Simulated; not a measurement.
# Rb2BiBr6, LDA with spin-orbit coupling: a self-consistent calculation at fixed positions

Program: an electronic-structure code (development build), plane waves with its own PAW datasets. The cell is a known structure type with other elements put in, then strained and with its atoms displaced. It was generated, and needn't be a real material.

## Input

Lengths are in Å, energies in eV and positions fractional. Keys for the starting density, mixing and convergence are left out.

```yaml
crystal:
  lattice:
    - [0.003583, 5.348444, 5.304815]
    - [5.313076, 0.034433, 5.273965]
    - [5.333194, 5.337712, 0.014315]
  atoms:
    - { symbol: Rb, position: [0.243055, 0.241925, 0.251304] }
    - { symbol: Rb, position: [0.764009, 0.742053, 0.735733] }
    - { symbol: Bi, position: [0.011929, 0.993783, 0.990141] }
    - { symbol: Br, position: [0.738599, 0.240312, 0.253151] }
    - { symbol: Br, position: [0.229545, 0.768241, 0.237317] }
    - { symbol: Br, position: [0.234268, 0.753916, 0.764242] }
    - { symbol: Br, position: [0.768135, 0.245472, 0.758848] }
    - { symbol: Br, position: [0.227946, 0.24986, 0.769669] }
    - { symbol: Br, position: [0.755566, 0.755103, 0.253293] }
kpoints:
  mp_grid: { grid: [3, 3, 3], shift: [0.5, 0.0, 0.5] }
magnetization:
  noncollinear: true
  spin_orbit: true
scf:
  occupations: { method: fermi_dirac }
hamiltonian:
  pseudopotentials: { kind: paw_fr }
  xc: lda
basis:
  ecutwfc: 420
```

## Result

- Free energy: -34641.5008 eV per cell, -3849.0556 eV per atom (its zero depends on the PAW datasets)
- Energy extrapolated to zero smearing: -34641.4535 eV per cell
- Valence electrons: 75
- k-points at the start of the run: 14
- Spin: spinor wavefunctions, with every site's spin moment under 0.01 μB

Electrons near each atom are the smooth valence density's integral over a sphere (radii in Å: Rb 1.40, Bi 1.40, Br 1.40). The spheres may overlap, only waves up to 11 Å⁻¹ are summed, and the values aren't ionic charges.

| Atom | Electrons |
|---|---|
| Rb 1 | 7.42 |
| Rb 2 | 7.42 |
| Bi 3 | 13.13 |
| Br 4 | 6.06 |
| Br 5 | 6.15 |
| Br 6 | 6.14 |
| Br 7 | 6.12 |
| Br 8 | 6.13 |
| Br 9 | 6.09 |

Long-wave Fourier components of the smooth valence density, as its integral over the cell times exp(-iG·r), in electrons:

| h k l | d, Å | Re | Im |
|---|---|---|---|
| 1 1 1 | 6.151 | 14.8 | 0.26 |
| 1 0 0 | 6.146 | 15.8 | -0.73 |
| 0 0 1 | 6.129 | 13.4 | 0.57 |
| 0 1 0 | 6.098 | 13.8 | 0.39 |
| 1 0 1 | 5.326 | 9.23 | -0.49 |
| 0 1 1 | 5.321 | 8.98 | -0.91 |
| 1 1 0 | 5.282 | 8.98 | -0.46 |
| 1 1 2 | 3.773 | 12.1 | 1.29 |
| 2 1 1 | 3.766 | 12.2 | 1.09 |
| 1 -1 0 | 3.756 | 12.1 | -2.26 |
| 1 0 -1 | 3.755 | 12.0 | -4.12 |
| 1 2 1 | 3.743 | 12.0 | 1.23 |
| 0 1 -1 | 3.734 | 12.1 | 0.44 |
| 2 1 2 | 3.219 | 7.84 | 0.17 |

This state isn't known to be the ground state.
